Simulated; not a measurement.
# GdB2Ni3, a composed functional: a self-consistent calculation at fixed positions

Program: an electronic-structure code (development build), plane waves with its own PAW datasets. The cell is a known structure type with other elements put in, then strained and with its atoms displaced. It was generated, and needn't be a real material.

## Input

Lengths are in Å, energies in eV and positions fractional. Keys for the starting density, mixing and convergence are left out.

```yaml
crystal:
  lattice:
    - [5.240375, 0.024788, -0.073338]
    - [-2.59872, 4.785213, 0.02486]
    - [-0.040374, -0.007506, 2.950134]
  atoms:
    - { symbol: Gd, position: [0.014921, 0.014593, 0.985018] }
    - { symbol: B, position: [0.37783, 0.667224, 0.009187] }
    - { symbol: B, position: [0.660872, 0.323252, 0.007225] }
    - { symbol: Ni, position: [0.518474, 0.014784, 0.481674] }
    - { symbol: Ni, position: [0.513556, 0.515254, 0.47759] }
    - { symbol: Ni, position: [0.999805, 0.48959, 0.48008] }
kpoints:
  mp_grid: { grid: [4, 4, 6], shift: [0.0, 0.5, 0.0] }
magnetization:
  spin_polarized: false
scf:
  occupations: { method: fermi_dirac }
  lower_state_search: "off"
hamiltonian:
  pseudopotentials: { kind: paw }
  xc: { exchange: slater, correlation: lyp }
basis:
  ecutwfc: 420
```

## Result

- Free energy: -26561.7720 eV per cell, -4426.9620 eV per atom (its zero depends on the PAW datasets)
- Energy extrapolated to zero smearing: -26561.3401 eV per cell
- Valence electrons: 78
- k-points at the start of the run: 48
- Spin: not polarised

Electrons near each atom are the smooth valence density's integral over a sphere (radii in Å: Gd 1.40, B 1.15, Ni 1.38). The spheres may overlap, only waves up to 11 Å⁻¹ are summed, and the values aren't ionic charges.

| Atom | Electrons |
|---|---|
| Gd 1 | 16.00 |
| B 2 | 2.83 |
| B 3 | 2.80 |
| Ni 4 | 17.94 |
| Ni 5 | 18.17 |
| Ni 6 | 17.84 |

Long-wave Fourier components of the smooth valence density, as its integral over the cell times exp(-iG·r), in electrons:

| h k l | d, Å | Re | Im |
|---|---|---|---|
| 0 1 0 | 4.797 | -3.91 | -2.37 |
| 1 0 0 | 4.616 | -4.50 | 2.24 |
| 1 -1 0 | 4.580 | -3.54 | 1.79 |
| 0 0 1 | 2.949 | -27.2 | -4.35 |
| 1 1 0 | 2.741 | -1.25 | -2.49 |
| 1 -2 0 | 2.719 | -1.26 | -3.55 |
| 2 -1 0 | 2.619 | -1.71 | -1.48 |
| 0 1 -1 | 2.518 | 20.0 | -2.82 |
| 1 0 -1 | 2.516 | 19.3 | -5.67 |
| 0 1 1 | 2.507 | 20.0 | 2.69 |
| 1 -1 -1 | 2.505 | 20.1 | -3.22 |
| 1 0 1 | 2.456 | 19.7 | -0.63 |
| 1 -1 1 | 2.455 | 20.1 | 0.94 |
| 0 2 0 | 2.399 | 42.6 | -4.54 |

This state isn't known to be the ground state.
